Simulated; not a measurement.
# Mn4Ge4Tb4, PBE: a self-consistent calculation at fixed positions

Program: an electronic-structure code (development build), plane waves with its own PAW datasets. The cell is a known structure type with other elements put in, then strained and with its atoms displaced. It was generated, and needn't be a real material.

## Input

Lengths are in Å, energies in eV and positions fractional. Keys for the starting density, mixing and convergence are left out.

```yaml
crystal:
  lattice:
    - [7.116216, -0.005284, 0.189123]
    - [-0.003088, 4.275078, 0.173352]
    - [0.219257, 0.343857, 8.192595]
  atoms:
    - { symbol: Mn, position: [0.153152, 0.208425, 0.037576] }
    - { symbol: Mn, position: [0.337236, 0.730307, 0.582874] }
    - { symbol: Mn, position: [0.641865, 0.25238, 0.465784] }
    - { symbol: Mn, position: [0.89254, 0.754633, 0.960227] }
    - { symbol: Ge, position: [0.270349, 0.238367, 0.397366] }
    - { symbol: Ge, position: [0.228187, 0.802062, 0.87598] }
    - { symbol: Ge, position: [0.75071, 0.279491, 0.131522] }
    - { symbol: Ge, position: [0.743268, 0.739455, 0.625463] }
    - { symbol: Tb, position: [0.996282, 0.193607, 0.700914] }
    - { symbol: Tb, position: [0.454322, 0.753597, 0.175477] }
    - { symbol: Tb, position: [0.520194, 0.261322, 0.829435] }
    - { symbol: Tb, position: [0.97277, 0.719193, 0.329315] }
kpoints:
  mp_grid: { grid: [3, 4, 3], shift: [0.0, 0.0, 0.0] }
magnetization:
  spin_polarized: false
scf:
  occupations: { method: fermi_dirac }
  lower_state_search: "off"
hamiltonian:
  pseudopotentials: { kind: paw }
  xc: pbe
basis:
  ecutwfc: 420
```

## Result

- Free energy: -72530.5526 eV per cell, -6044.2127 eV per atom (its zero depends on the PAW datasets)
- Energy extrapolated to zero smearing: -72528.7859 eV per cell
- Valence electrons: 192
- k-points at the start of the run: 19
- Spin: not polarised

Electrons near each atom are the smooth valence density's integral over a sphere (radii in Å: Mn 1.40, Ge 1.40, Tb 1.40). The spheres may overlap, only waves up to 11 Å⁻¹ are summed, and the values aren't ionic charges.

| Atom | Electrons |
|---|---|
| Mn 1 | 14.35 |
| Mn 2 | 14.23 |
| Mn 3 | 14.22 |
| Mn 4 | 14.36 |
| Ge 5 | 12.97 |
| Ge 6 | 13.32 |
| Ge 7 | 12.96 |
| Ge 8 | 13.05 |
| Tb 9 | 16.97 |
| Tb 10 | 16.88 |
| Tb 11 | 16.90 |
| Tb 12 | 16.87 |

Long-wave Fourier components of the smooth valence density, as the integral over the cell of the density times exp(-iG·r), in electrons:

| h k l | d, Å | Re | Im |
|---|---|---|---|
| 0 0 1 | 8.163 | 2.44 | 6.30 |
| 1 0 0 | 7.109 | 3.06 | -2.94 |
| 1 0 1 | 5.509 | 8.69 | -2.56 |
| 1 0 -1 | 5.224 | 6.58 | -6.51 |
| 0 1 0 | 4.264 | 5.10 | 0.55 |
| 0 0 2 | 4.082 | 5.76 | -1.36 |
| 0 1 1 | 3.914 | 10.1 | 7.41 |
| 1 -1 0 | 3.664 | 0.82 | -15.7 |
| 0 1 -1 | 3.658 | 0.96 | -7.27 |
| 1 1 0 | 3.649 | 11.2 | -1.61 |
| 1 0 2 | 3.624 | 16.7 | 3.47 |
| 2 0 0 | 3.554 | -1.72 | 7.30 |
| 1 0 -2 | 3.461 | -15.2 | -9.43 |
| 1 1 1 | 3.460 | 2.60 | 3.10 |

This state isn't known to be the ground state. Spin polarisation was switched off, and a magnetic state may lie much lower.
